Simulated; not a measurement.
# BaAs2Ni2, r2SCAN: a self-consistent calculation at fixed positions

Program: an electronic-structure code (development build), plane waves with its own PAW datasets. The cell is a known structure type with other elements put in, at an estimated volume. It was generated, and needn't be a real material.

## Input

Lengths are in Å, energies in eV and positions fractional. Keys for the starting density, mixing and convergence are left out.

```yaml
crystal:
  lattice:
    - [0.0, 4.002865, 0.0]
    - [4.002865, 0.0, 0.0]
    - [2.001433, 2.001433, -6.578807]
  atoms:
    - { symbol: Ba, position: [0.0, 0.0, 0.0] }
    - { symbol: As, position: [0.3542, 0.3542, 0.2916] }
    - { symbol: As, position: [0.6458, 0.6458, 0.7084] }
    - { symbol: Ni, position: [0.75, 0.25, 0.5] }
    - { symbol: Ni, position: [0.25, 0.75, 0.5] }
kpoints:
  mp_grid: { grid: [5, 5, 3], shift: [0.0, 0.0, 0.5] }
magnetization:
  spin_polarized: false
scf:
  occupations: { method: fermi_dirac }
  lower_state_search: "off"
hamiltonian:
  pseudopotentials: { kind: paw }
  xc: r2scan
basis:
  ecutwfc: 500
```

## Result

- Free energy: -27387.6986 eV per cell, -5477.5397 eV per atom (its zero depends on the PAW datasets)
- Energy extrapolated to zero smearing: -27387.6265 eV per cell
- Valence electrons: 76
- k-points at the start of the run: 24
- Spin: not polarised

Electrons near each atom are the smooth valence density's integral over a sphere (radii in Å: Ba 1.40, As 1.40, Ni 1.38). The spheres may overlap, only waves up to 11 Å⁻¹ are summed, and the values aren't ionic charges.

| Atom | Electrons |
|---|---|
| Ba 1 | 7.40 |
| As 2 | 14.19 |
| As 3 | 14.19 |
| Ni 4 | 17.60 |
| Ni 5 | 17.60 |

Long-wave Fourier components of the smooth valence density, as its integral over the cell times exp(-iG·r), in electrons:

| h k l | d, Å | Re | Im |
|---|---|---|---|
| 0 0 1 | 6.579 | -33.2 | 0.00 |
| 0 1 0 | 3.830 | -9.21 | 0.00 |
| 0 1 1 | 3.830 | -9.21 | 0.00 |
| 1 0 0 | 3.830 | -9.21 | 0.00 |
| 1 0 1 | 3.830 | -9.21 | 0.00 |
| 0 0 2 | 3.289 | 13.7 | 0.00 |
| 0 1 2 | 2.957 | 21.6 | 0.00 |
| 0 1 -1 | 2.957 | 21.6 | 0.00 |
| 1 0 2 | 2.957 | 21.6 | 0.00 |
| 1 0 -1 | 2.957 | 21.6 | 0.00 |
| 1 1 1 | 2.830 | -4.05 | 0.00 |
| 1 -1 0 | 2.830 | -4.05 | 0.00 |
| 1 1 2 | 2.600 | 23.1 | 0.00 |
| 1 1 0 | 2.600 | 23.1 | 0.00 |

This state isn't known to be the ground state.
